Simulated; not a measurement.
# Zn2Pr2, r2SCAN: a self-consistent calculation at fixed positions

Program: an electronic-structure code (development build), plane waves with its own PAW datasets. The cell is strained, with displaced atoms. It was generated, and needn't be a real material.

## Input

Lengths are in Å, energies in eV and positions fractional. Keys for the starting density, mixing and convergence are left out.

```yaml
crystal:
  lattice:
    - [7.595027, -0.032055, 0.035869]
    - [-0.016028, 3.675363, 0.005162]
    - [0.017934, 0.005162, 3.827057]
  atoms:
    - { symbol: Zn, position: [0.996549, 0.01505, 0.994687] }
    - { symbol: Zn, position: [0.500354, 0.001115, 0.971641] }
    - { symbol: Pr, position: [0.238265, 0.492899, 0.465295] }
    - { symbol: Pr, position: [0.763966, 0.482696, 0.519123] }
kpoints:
  mp_grid: { grid: [3, 5, 5], shift: [0.5, 0.0, 0.5] }
magnetization:
  spin_polarized: false
scf:
  occupations: { method: fermi_dirac }
  lower_state_search: standard
hamiltonian:
  pseudopotentials: { kind: paw }
  xc: r2scan
basis:
  ecutwfc: 500
```

## Result

- Free energy: -20546.9112 eV per cell, -5136.7278 eV per atom (its zero depends on the PAW datasets)
- Energy extrapolated to zero smearing: -20546.5945 eV per cell
- Valence electrons: 50
- k-points at the start of the run: 38
- Spin: not polarised

Electrons near each atom are the smooth valence density's integral over a sphere (radii in Å: Zn 1.40, Pr 1.40). The spheres may overlap, only waves up to 11 Å⁻¹ are summed, and the values aren't ionic charges.

| Atom | Electrons |
|---|---|
| Zn 1 | 11.24 |
| Zn 2 | 11.13 |
| Pr 3 | 10.37 |
| Pr 4 | 10.38 |

Long-wave Fourier components of the smooth valence density, as its integral over the cell times exp(-iG·r), in electrons:

| h k l | d, Å | Re | Im |
|---|---|---|---|
| 1 0 0 | 7.595 | 1.80 | 0.26 |
| 0 0 1 | 3.827 | 4.36 | 1.31 |
| 2 0 0 | 3.797 | 4.53 | 0.58 |
| 0 1 0 | 3.675 | 4.61 | -2.06 |
| 1 0 1 | 3.431 | -3.14 | -1.23 |
| 1 0 -1 | 3.405 | 1.30 | 1.46 |
| 1 -1 0 | 3.319 | -1.48 | 1.12 |
| 1 1 0 | 3.297 | -0.63 | -0.61 |
| 2 0 1 | 2.708 | 24.7 | 2.30 |
| 2 0 -1 | 2.683 | 25.0 | -1.94 |
| 0 1 1 | 2.655 | 24.6 | 1.99 |
| 2 -1 0 | 2.652 | 24.5 | 0.29 |
| 0 1 -1 | 2.647 | 24.4 | -2.20 |
| 2 1 0 | 2.630 | 24.5 | 0.07 |

This state isn't known to be the ground state.
